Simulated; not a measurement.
# B2Be4O6F2N, PBE: a self-consistent calculation at fixed positions

Program: an electronic-structure code (development build), plane waves with its own PAW datasets. The cell is a crystal's, with a point defect. It was generated, and needn't be a real material.

## Input

Lengths are in Å, energies in eV and positions fractional. Keys for the starting density, mixing and convergence are left out.

```yaml
crystal:
  lattice:
    - [4.416442, -0.013361, -0.095938]
    - [-2.219792, 4.063451, 0.035461]
    - [-2.391719, 1.331894, 8.536619]
  atoms:
    - { symbol: B, position: [0.751627, 0.253913, 0.252774] }
    - { symbol: B, position: [0.228775, 0.730018, 0.747681] }
    - { symbol: Be, position: [0.421993, 0.561563, 0.301949] }
    - { symbol: Be, position: [0.070187, 0.946891, 0.190199] }
    - { symbol: Be, position: [0.551151, 0.436597, 0.683501] }
    - { symbol: Be, position: [0.924815, 0.057899, 0.808619] }
    - { symbol: O, position: [0.09253, 0.253565, 0.258715] }
    - { symbol: O, position: [0.741204, 0.56231, 0.252242] }
    - { symbol: O, position: [0.444151, 0.947117, 0.24684] }
    - { symbol: O, position: [0.942336, 0.755301, 0.749854] }
    - { symbol: O, position: [0.257833, 0.443102, 0.760084] }
    - { symbol: O, position: [0.569829, 0.072928, 0.748048] }
    - { symbol: F, position: [0.482285, 0.470234, 0.501838] }
    - { symbol: F, position: [0.007586, 0.985671, 0.998047] }
    - { symbol: "N", position: [0.139765, 0.620629, 0.495367] }
kpoints:
  mp_grid: { grid: [5, 5, 2], shift: [0.5, 0.0, 0.0] }
magnetization:
  spin_polarized: false
scf:
  occupations: { method: gaussian, width: 0.1523 }
  lower_state_search: "off"
hamiltonian:
  pseudopotentials: { kind: paw }
  xc: pbe
basis:
  ecutwfc: 420
```

## Result

- Free energy: -6097.5612 eV per cell, -406.5041 eV per atom (its zero depends on the PAW datasets)
- Energy extrapolated to zero smearing: -6097.5172 eV per cell
- Valence electrons: 69
- k-points at the start of the run: 26
- Spin: not polarised

Electrons near each atom are the smooth valence density's integral over a sphere (radii in Å: B 1.15, Be 1.31, O 0.95, F 0.96, N 1.02). The spheres may overlap, only waves up to 11 Å⁻¹ are summed, and the values aren't ionic charges.

| Atom | Electrons |
|---|---|
| B 1 | 4.41 |
| B 2 | 4.90 |
| Be 3 | 4.68 |
| Be 4 | 4.23 |
| Be 5 | 4.42 |
| Be 6 | 4.53 |
| O 7 | 5.94 |
| O 8 | 5.89 |
| O 9 | 5.95 |
| O 10 | 6.00 |
| O 11 | 5.95 |
| O 12 | 5.89 |
| F 13 | 6.75 |
| F 14 | 6.79 |
| N 15 | 4.24 |

Long-wave Fourier components of the smooth valence density, as its integral over the cell times exp(-iG·r), in electrons:

| h k l | d, Å | Re | Im |
|---|---|---|---|
| 0 0 1 | 8.487 | -4.82 | 0.05 |
| 0 0 2 | 4.243 | -21.2 | 1.17 |
| 0 1 0 | 4.010 | -2.79 | 1.55 |
| 1 -1 -1 | 3.862 | 4.11 | 0.07 |
| 0 1 1 | 3.858 | 11.1 | -0.69 |
| 1 0 0 | 3.800 | 1.83 | -4.55 |
| 1 0 -1 | 3.743 | 6.93 | 2.22 |
| 1 -1 0 | 3.682 | 5.73 | -1.28 |
| 0 1 -1 | 3.431 | 18.9 | -0.61 |
| 1 -1 -2 | 3.370 | 12.6 | -0.97 |
| 1 0 1 | 3.247 | 12.4 | 3.50 |
| 0 1 2 | 3.163 | -1.47 | 1.29 |
| 1 0 -2 | 3.142 | 2.22 | -4.03 |
| 1 -1 1 | 3.039 | 3.25 | -1.25 |

This state isn't known to be the ground state.
